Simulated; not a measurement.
# Sr2NBr, PBE: a self-consistent calculation at fixed positions

Program: an electronic-structure code (development build), plane waves with its own PAW datasets. The cell is strained, with displaced atoms. It was generated, and needn't be a real material.

## Input

Lengths are in Å, energies in eV and positions fractional. Keys for the starting density, mixing and convergence are left out.

```yaml
crystal:
  lattice:
    - [3.819398, -0.074791, -0.060398]
    - [-1.97447, 3.282153, 0.072517]
    - [-0.068623, -2.072714, 7.374896]
  atoms:
    - { symbol: Sr, position: [0.249588, 0.387144, 0.71573] }
    - { symbol: Sr, position: [0.849513, 0.546587, 0.34227] }
    - { symbol: "N", position: [0.535669, 0.956484, 0.488178] }
    - { symbol: Br, position: [0.031942, 0.12203, 0.010419] }
kpoints:
  mp_grid: { grid: [6, 6, 3], shift: [0.5, 0.5, 0.5] }
magnetization:
  spin_polarized: false
scf:
  occupations: { method: fermi_dirac }
  lower_state_search: "off"
hamiltonian:
  pseudopotentials: { kind: paw }
  xc: pbe
basis:
  ecutwfc: 420
```

## Result

- Free energy: -10259.7133 eV per cell, -2564.9283 eV per atom (its zero depends on the PAW datasets)
- Energy extrapolated to zero smearing: -10259.7132 eV per cell
- Valence electrons: 32
- k-points at the start of the run: 54
- Spin: not polarised

Electrons near each atom are the smooth valence density's integral over a sphere (radii in Å: Sr 1.40, N 1.02, Br 1.40). The spheres may overlap, only waves up to 11 Å⁻¹ are summed, and the values aren't ionic charges.

| Atom | Electrons |
|---|---|
| Sr 1 | 8.18 |
| Sr 2 | 8.28 |
| N 3 | 4.73 |
| Br 4 | 6.22 |

Long-wave Fourier components of the smooth valence density, as the integral over the cell of the density times exp(-iG·r), in electrons:

| h k l | d, Å | Re | Im |
|---|---|---|---|
| 0 0 1 | 7.399 | -5.39 | 0.39 |
| 0 0 2 | 3.699 | 0.59 | 3.03 |
| 1 -1 0 | 3.328 | 1.17 | 2.78 |
| 0 1 -1 | 3.197 | -2.23 | -3.29 |
| 1 0 0 | 3.194 | 2.40 | -0.73 |
| 1 -1 1 | 3.170 | -1.26 | 6.34 |
| 0 1 0 | 3.133 | -2.64 | -2.99 |
| 1 0 -1 | 3.116 | -3.07 | -0.25 |
| 1 -1 -1 | 2.916 | 12.4 | -2.78 |
| 1 0 1 | 2.778 | 11.4 | -4.21 |
| 0 1 -2 | 2.770 | 12.1 | 3.33 |
| 0 1 1 | 2.649 | 4.81 | -2.50 |
| 1 0 -2 | 2.631 | 2.91 | 1.09 |
| 1 -1 2 | 2.623 | 1.89 | -1.41 |

This state isn't known to be the ground state.
